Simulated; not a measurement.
# Sn2Ni2Co2, LDA with spin-orbit coupling: a self-consistent calculation at fixed positions

Program: an electronic-structure code (development build), plane waves with its own PAW datasets. The cell is strained, with displaced atoms. It was generated, and needn't be a real material.

## Input

Lengths are in Å, energies in eV and positions fractional. Keys for the starting density, mixing and convergence are left out.

```yaml
crystal:
  lattice:
    - [2.079198, 3.540214, 0.021459]
    - [-2.095158, 3.549428, 0.010843]
    - [0.013419, 0.023574, 5.226196]
  atoms:
    - { symbol: Sn, position: [0.326016, 0.343876, 0.254744] }
    - { symbol: Sn, position: [0.658123, 0.667373, 0.75032] }
    - { symbol: Ni, position: [0.346934, 0.338189, 0.749204], spin: 2, spin_axis: [0.00257, 0.00451, 0.99999] }
    - { symbol: Ni, position: [0.665478, 0.657833, 0.257737], spin: 2, spin_axis: [0.00257, 0.00451, 0.99999] }
    - { symbol: Co, position: [0.983063, 0.009386, 0.992186], spin: 3, spin_axis: [0.00257, 0.00451, 0.99999] }
    - { symbol: Co, position: [0.989565, 0.00285, 0.509778], spin: 3, spin_axis: [0.00257, 0.00451, 0.99999] }
kpoints:
  mp_grid: { grid: [5, 5, 4], shift: [0.0, 0.5, 0.0] }
magnetization:
  noncollinear: true
  spin_orbit: true
scf:
  occupations: { method: fermi_dirac }
hamiltonian:
  pseudopotentials: { kind: paw_fr }
  xc: lda
basis:
  ecutwfc: 420
```

## Result

- Free energy: -33436.8408 eV per cell, -5572.8068 eV per atom (its zero depends on the PAW datasets)
- Energy extrapolated to zero smearing: -33436.7551 eV per cell
- Valence electrons: 98
- k-points at the start of the run: 100
- Spin: spinor wavefunctions, with every site's spin moment under 0.01 μB

Electrons near each atom are the smooth valence density's integral over a sphere (radii in Å: Sn 1.40, Ni 1.38, Co 1.39). The spheres may overlap, only waves up to 11 Å⁻¹ are summed, and the values aren't ionic charges.

| Atom | Electrons |
|---|---|
| Sn 1 | 12.76 |
| Sn 2 | 12.83 |
| Ni 3 | 18.23 |
| Ni 4 | 18.17 |
| Co 5 | 16.84 |
| Co 6 | 16.87 |

Long-wave Fourier components of the smooth valence density, as its integral over the cell times exp(-iG·r), in electrons:

| h k l | d, Å | Re | Im |
|---|---|---|---|
| 0 0 1 | 5.226 | -1.18 | 1.71 |
| 0 1 0 | 3.604 | 1.71 | -0.91 |
| 1 0 0 | 3.590 | 2.00 | 2.52 |
| 1 1 0 | 3.545 | 6.22 | 1.51 |
| 1 0 1 | 2.972 | 9.22 | 0.01 |
| 0 1 1 | 2.967 | 9.74 | 1.36 |
| 0 1 -1 | 2.967 | -8.72 | -2.96 |
| 1 0 -1 | 2.947 | -8.35 | 0.45 |
| 1 1 1 | 2.946 | -10.0 | 2.55 |
| 1 1 -1 | 2.921 | 10.9 | -1.93 |
| 0 0 2 | 2.613 | -16.5 | 1.28 |
| 1 0 2 | 2.122 | 36.6 | 0.68 |
| 0 1 2 | 2.116 | 36.9 | -1.76 |
| 0 1 -2 | 2.115 | 38.3 | 0.18 |

This state isn't known to be the ground state.
